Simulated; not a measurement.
# Bi4Pb2CdS9, PBE: a self-consistent calculation at fixed positions

Program: an electronic-structure code (development build), plane waves with its own PAW datasets. The cell is disordered. It was generated, and needn't be a real material.

## Input

Lengths are in Å, energies in eV and positions fractional. Keys for the starting density, mixing and convergence are left out.

```yaml
crystal:
  lattice:
    - [6.347793, -0.561633, 0.270132]
    - [2.103813, 8.019492, -0.310207]
    - [1.783127, 0.793328, 8.037071]
  atoms:
    - { symbol: Bi, position: [0.530402, 0.460825, 0.894055] }
    - { symbol: Bi, position: [0.742823, 0.771942, 0.64148] }
    - { symbol: Bi, position: [0.94068, 0.573265, 0.016517] }
    - { symbol: Bi, position: [0.385095, 0.055568, 0.857098] }
    - { symbol: Pb, position: [0.649749, 0.276573, 0.535501] }
    - { symbol: Pb, position: [0.270074, 0.673947, 0.620931] }
    - { symbol: Cd, position: [0.043276, 0.336731, 0.703852] }
    - { symbol: S, position: [0.572377, 0.980167, 0.162866] }
    - { symbol: S, position: [0.991209, 0.495446, 0.371132] }
    - { symbol: S, position: [0.823708, 0.225704, 0.091356] }
    - { symbol: S, position: [0.212396, 0.271833, 0.146692] }
    - { symbol: S, position: [0.033782, 0.893444, 0.103901] }
    - { symbol: S, position: [0.435454, 0.462485, 0.271167] }
    - { symbol: S, position: [0.040101, 0.040535, 0.379334] }
    - { symbol: S, position: [0.870758, 0.021042, 0.834965] }
    - { symbol: S, position: [0.408206, 0.005924, 0.496342] }
kpoints:
  mp_grid: { grid: [3, 3, 3], shift: [0.0, 0.0, 0.0] }
magnetization:
  spin_polarized: false
scf:
  occupations: { method: fermi_dirac }
  lower_state_search: "off"
hamiltonian:
  pseudopotentials: { kind: paw }
  xc: pbe
basis:
  ecutwfc: 420
```

## Result

- Free energy: -89765.4089 eV per cell, -5610.3381 eV per atom (its zero depends on the PAW datasets)
- Energy extrapolated to zero smearing: -89765.2105 eV per cell
- Valence electrons: 162
- k-points at the start of the run: 14
- Spin: not polarised

Electrons near each atom are the smooth valence density's integral over a sphere (radii in Å: Bi 1.40, Pb 1.40, Cd 1.40, S 1.32). The spheres may overlap, only waves up to 11 Å⁻¹ are summed, and the values aren't ionic charges.

| Atom | Electrons |
|---|---|
| Bi 1 | 12.71 |
| Bi 2 | 12.67 |
| Bi 3 | 12.63 |
| Bi 4 | 12.64 |
| Pb 5 | 11.88 |
| Pb 6 | 11.89 |
| Cd 7 | 18.60 |
| S 8 | 4.94 |
| S 9 | 5.03 |
| S 10 | 4.98 |
| S 11 | 4.99 |
| S 12 | 4.98 |
| S 13 | 4.99 |
| S 14 | 4.96 |
| S 15 | 5.03 |
| S 16 | 5.05 |

Long-wave Fourier components of the smooth valence density, as its integral over the cell times exp(-iG·r), in electrons:

| h k l | d, Å | Re | Im |
|---|---|---|---|
| 0 1 0 | 8.160 | -13.3 | -16.0 |
| 0 0 1 | 7.992 | 0.94 | 33.7 |
| 1 0 0 | 6.116 | 6.45 | 2.94 |
| 0 1 1 | 5.931 | -1.29 | -8.51 |
| 1 0 1 | 5.519 | 3.10 | -2.26 |
| 0 1 -1 | 5.511 | -2.83 | 3.71 |
| 1 1 0 | 5.271 | -12.6 | -2.29 |
| 1 1 1 | 5.009 | 1.69 | -9.12 |
| 1 -1 0 | 4.588 | -9.26 | -1.38 |
| 1 0 -1 | 4.388 | 1.29 | 1.99 |
| 1 -1 1 | 4.231 | -1.20 | -16.3 |
| 0 2 0 | 4.080 | 6.49 | 5.64 |
| 0 0 2 | 3.996 | 1.84 | -16.3 |
| 1 1 -1 | 3.970 | -15.6 | 8.86 |

This state isn't known to be the ground state.
